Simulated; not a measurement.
# Tm2Ir4, r2SCANh: a self-consistent calculation at fixed positions

Program: an electronic-structure code (development build), plane waves with its own PAW datasets. The cell matches entry 1523513 of the Crystallography Open Database, at 1.016 times its volume per atom.

## Input

Lengths are in Å, energies in eV and positions fractional. Keys for the starting density, mixing and convergence are left out.

```yaml
crystal:
  lattice:
    - [0.0, 3.7586435, 3.7586435]
    - [3.7586435, 0.0, 3.7586435]
    - [3.7586435, 3.7586435, 0.0]
  atoms:
    - { symbol: Tm, position: [0.0, 0.0, 0.0], spin: 2.0 }
    - { symbol: Tm, position: [0.25, 0.25, 0.25], spin: -2.0 }
    - { symbol: Ir, position: [0.625, 0.625, 0.625], spin: 1.0 }
    - { symbol: Ir, position: [0.125, 0.625, 0.625], spin: -1.0 }
    - { symbol: Ir, position: [0.625, 0.625, 0.125], spin: 1.0 }
    - { symbol: Ir, position: [0.625, 0.125, 0.625], spin: -1.0 }
kpoints:
  mp_grid: { grid: [3, 3, 3], shift: [0, 0, 0] }
magnetization:
  spin_polarized: true
scf:
  occupations: { method: fermi_dirac }
hamiltonian:
  pseudopotentials: { kind: paw }
  xc: r2scanh
basis:
  ecutwfc: 500
```

## Result

The hybrid ran on the mesh above. Its free energy and density were then corrected to a 4×4×4 mesh, by adding the change that an r2SCAN run showed between the two meshes.

- Free energy: -73635.3195 eV per cell, -12272.5532 eV per atom (its zero depends on the PAW datasets)
- Valence electrons: 114
- Spin: collinear
- Total spin moment of the cell: about 0.0 μB

Electrons near each atom are the smooth valence density's integral over a sphere (radii in Å: Tm 1.40, Ir 1.40). The spheres may overlap, only waves up to 11 Å⁻¹ are summed, and the values aren't ionic charges. The spin moments are the program's own, from other spheres that don't overlap.

| Atom | Electrons | Spin moment, μB |
|---|---|---|
| Tm 1 | 20.77 | 1.95 |
| Tm 2 | 20.77 | -1.95 |
| Ir 3 | 16.27 | 0.00 |
| Ir 4 | 16.27 | 0.00 |
| Ir 5 | 16.27 | 0.00 |
| Ir 6 | 16.27 | 0.00 |

Long-wave Fourier components of the smooth valence density, as its integral over the cell times exp(-iG·r), in electrons:

| h k l | d, Å | Re | Im |
|---|---|---|---|
| 1 1 1 | 4.340 | 0.09 | 0.09 |
| 0 1 0 | 4.340 | 0.09 | -0.09 |
| 1 0 0 | 4.340 | 0.09 | -0.09 |
| 0 0 1 | 4.340 | 0.09 | -0.09 |
| 1 1 2 | 2.658 | 28.7 | 0.00 |
| 1 -1 0 | 2.658 | 28.7 | 0.00 |
| 0 1 -1 | 2.658 | 28.7 | 0.00 |
| 1 0 -1 | 2.658 | 28.7 | 0.00 |
| 1 2 1 | 2.658 | 28.7 | 0.00 |
| 2 1 1 | 2.658 | 28.7 | 0.00 |
| 0 1 2 | 2.267 | 22.8 | 22.8 |
| 0 2 1 | 2.267 | 22.8 | 22.8 |
| 1 0 2 | 2.267 | 22.8 | 22.8 |
| 1 2 2 | 2.267 | 22.8 | -22.8 |

This state isn't known to be the ground state. A hybrid can settle in a wrong state on a partly filled d or f shell, so these values are doubtful.
